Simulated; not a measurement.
# Si2Os2Nd, RPBE +U: a self-consistent calculation at fixed positions

Program: an electronic-structure code (development build), plane waves with its own PAW datasets. The cell is strained, with displaced atoms. It was generated, and needn't be a real material.

## Input

Lengths are in Å, energies in eV and positions fractional. Keys for the starting density, mixing and convergence are left out.

```yaml
crystal:
  lattice:
    - [-0.016145, 4.23816, -0.000838]
    - [4.238941, -0.016145, -0.006713]
    - [2.119362, 2.112001, -4.998675]
  atoms:
    - { symbol: Si, position: [0.347297, 0.338164, 0.328059] }
    - { symbol: Si, position: [0.604625, 0.605494, 0.728127] }
    - { symbol: Os, position: [0.773616, 0.259319, 0.47173] }
    - { symbol: Os, position: [0.280275, 0.779999, 0.473855] }
    - { symbol: Nd, position: [0.994659, 0.946473, 0.98222] }
kpoints:
  mp_grid: { grid: [5, 5, 4], shift: [0.0, 0.5, 0.0] }
magnetization:
  spin_polarized: false
scf:
  occupations: { method: fermi_dirac }
hamiltonian:
  pseudopotentials: { kind: paw }
  xc: rpbe
  hubbard:
    projectors: all-electron-ortho-atomic
    sites: [{ species: Os, l: d, u_eff: 1.07 }]
basis:
  ecutwfc: 420
```

## Result

- Free energy: -31412.5946 eV per cell, -6282.5189 eV per atom (its zero depends on the PAW datasets)
- Energy extrapolated to zero smearing: -31412.3165 eV per cell
- Valence electrons: 54
- k-points at the start of the run: 51
- Spin: not polarised

Electrons near each atom are the smooth valence density's integral over a sphere (radii in Å: Si 1.40, Os 1.40, Nd 1.40). The spheres may overlap, only waves up to 11 Å⁻¹ are summed, and the values aren't ionic charges.

| Atom | Electrons |
|---|---|
| Si 1 | 4.68 |
| Si 2 | 3.77 |
| Os 3 | 15.25 |
| Os 4 | 15.28 |
| Nd 5 | 11.50 |

Eigenvalues of the Hubbard occupation matrices (for one spin):

- Os 3 5d: 0.61 0.71 0.75 0.77 0.79
- Os 4 5d: 0.61 0.71 0.75 0.77 0.79

Long-wave Fourier components of the smooth valence density, as its integral over the cell times exp(-iG·r), in electrons:

| h k l | d, Å | Re | Im |
|---|---|---|---|
| 0 0 1 | 4.995 | -16.9 | -3.02 |
| 0 1 1 | 3.907 | 4.22 | 3.71 |
| 1 0 1 | 3.902 | 7.38 | 1.32 |
| 1 0 0 | 3.901 | 5.53 | -0.04 |
| 0 1 0 | 3.898 | 7.10 | 2.23 |
| 1 -1 0 | 3.009 | -9.91 | -1.20 |
| 1 1 1 | 2.986 | -10.2 | 5.64 |
| 0 1 2 | 2.623 | 7.08 | 2.90 |
| 1 0 2 | 2.619 | 5.95 | 1.00 |
| 1 0 -1 | 2.618 | 6.73 | -0.10 |
| 0 1 -1 | 2.615 | 5.53 | 1.89 |
| 1 -1 -1 | 2.579 | 19.3 | -5.41 |
| 1 -1 1 | 2.575 | 19.8 | 0.98 |
| 1 1 2 | 2.566 | 18.7 | 3.58 |

This state isn't known to be the ground state.
